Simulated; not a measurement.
# Eu4Be4H12, PBE: a self-consistent calculation at fixed positions

Program: an electronic-structure code (development build), plane waves with its own PAW datasets. The cell is a slab in vacuum. It was generated, and needn't be a real material.

## Input

Lengths are in Å, energies in eV and positions fractional. Keys for the starting density, mixing and convergence are left out.

```yaml
crystal:
  lattice:
    - [3.480074, 0.0, 0.0]
    - [0.001449, -3.432411, 0.0]
    - [0.0, 0.0, 23.916056]
  atoms:
    - { symbol: Eu, position: [0.495819, 0.484195, 0.111237] }
    - { symbol: Eu, position: [0.519856, 0.471865, 0.251858] }
    - { symbol: Eu, position: [0.506466, 0.460542, 0.395305] }
    - { symbol: Eu, position: [0.518336, 0.476373, 0.538724] }
    - { symbol: Be, position: [0.023741, 0.987917, 0.03414] }
    - { symbol: Be, position: [0.025853, 0.98698, 0.179637] }
    - { symbol: Be, position: [0.02826, 0.974047, 0.322892] }
    - { symbol: Be, position: [0.056585, 0.973232, 0.466649] }
    - { symbol: H, position: [0.990675, 0.487744, 0.034366] }
    - { symbol: H, position: [0.009602, 0.481291, 0.180953] }
    - { symbol: H, position: [0.988414, 0.479734, 0.323644] }
    - { symbol: H, position: [0.032546, 0.457895, 0.468048] }
    - { symbol: H, position: [0.486605, 0.014958, 0.032925] }
    - { symbol: H, position: [0.489861, 0.971452, 0.18383] }
    - { symbol: H, position: [0.503952, 0.995209, 0.322746] }
    - { symbol: H, position: [0.52364, 0.953329, 0.464954] }
    - { symbol: H, position: [0.011807, 0.993937, 0.106447] }
    - { symbol: H, position: [0.009719, 0.950386, 0.251946] }
    - { symbol: H, position: [0.040236, 0.968125, 0.394525] }
    - { symbol: H, position: [0.022055, 0.947987, 0.538837] }
kpoints:
  mp_grid: { grid: [5, 5, 1], shift: [0.0, 0.5, 0.0] }
magnetization:
  spin_polarized: false
scf:
  occupations: { method: fermi_dirac }
  lower_state_search: "off"
hamiltonian:
  pseudopotentials: { kind: paw }
  xc: pbe
basis:
  ecutwfc: 420
```

## Result

- Free energy: -35604.0408 eV per cell, -1780.2020 eV per atom (its zero depends on the PAW datasets)
- Energy extrapolated to zero smearing: -35602.7028 eV per cell
- Valence electrons: 88
- k-points at the start of the run: 13
- Spin: not polarised

Electrons near each atom are the smooth valence density's integral over a sphere (radii in Å: Eu 1.40, Be 1.31, H 0.66). The spheres may overlap, only waves up to 11 Å⁻¹ are summed, and the values aren't ionic charges.

| Atom | Electrons |
|---|---|
| Eu 1 | 14.96 |
| Eu 2 | 15.01 |
| Eu 3 | 15.01 |
| Eu 4 | 14.90 |
| Be 5 | 1.80 |
| Be 6 | 2.23 |
| Be 7 | 2.21 |
| Be 8 | 2.22 |
| H 9 | 0.65 |
| H 10 | 0.68 |
| H 11 | 0.68 |
| H 12 | 0.68 |
| H 13 | 0.65 |
| H 14 | 0.68 |
| H 15 | 0.68 |
| H 16 | 0.68 |
| H 17 | 0.67 |
| H 18 | 0.68 |
| H 19 | 0.68 |
| H 20 | 0.65 |

Long-wave Fourier components of the smooth valence density, as its integral over the cell times exp(-iG·r), in electrons:

| h k l | d, Å | Re | Im |
|---|---|---|---|
| 0 0 1 | 23.916 | -18.0 | -44.6 |
| 0 0 2 | 11.958 | 7.49 | -7.82 |
| 0 0 3 | 7.972 | -13.3 | -4.61 |
| 0 0 4 | 5.979 | -0.82 | -11.0 |
| 0 0 5 | 4.783 | -4.96 | 4.43 |
| 0 0 6 | 3.986 | -20.3 | -10.4 |
| 1 0 0 | 3.480 | -37.5 | 1.52 |
| 1 0 1 | 3.444 | 10.6 | 17.2 |
| 1 0 -1 | 3.444 | 9.39 | -20.1 |
| 0 1 0 | 3.432 | -36.5 | -6.32 |
| 0 0 7 | 3.417 | 4.99 | 36.8 |
| 0 1 1 | 3.398 | 6.18 | 20.4 |
| 0 1 -1 | 3.398 | 12.9 | -15.9 |
| 1 0 2 | 3.341 | -2.84 | 3.75 |

This state isn't known to be the ground state.
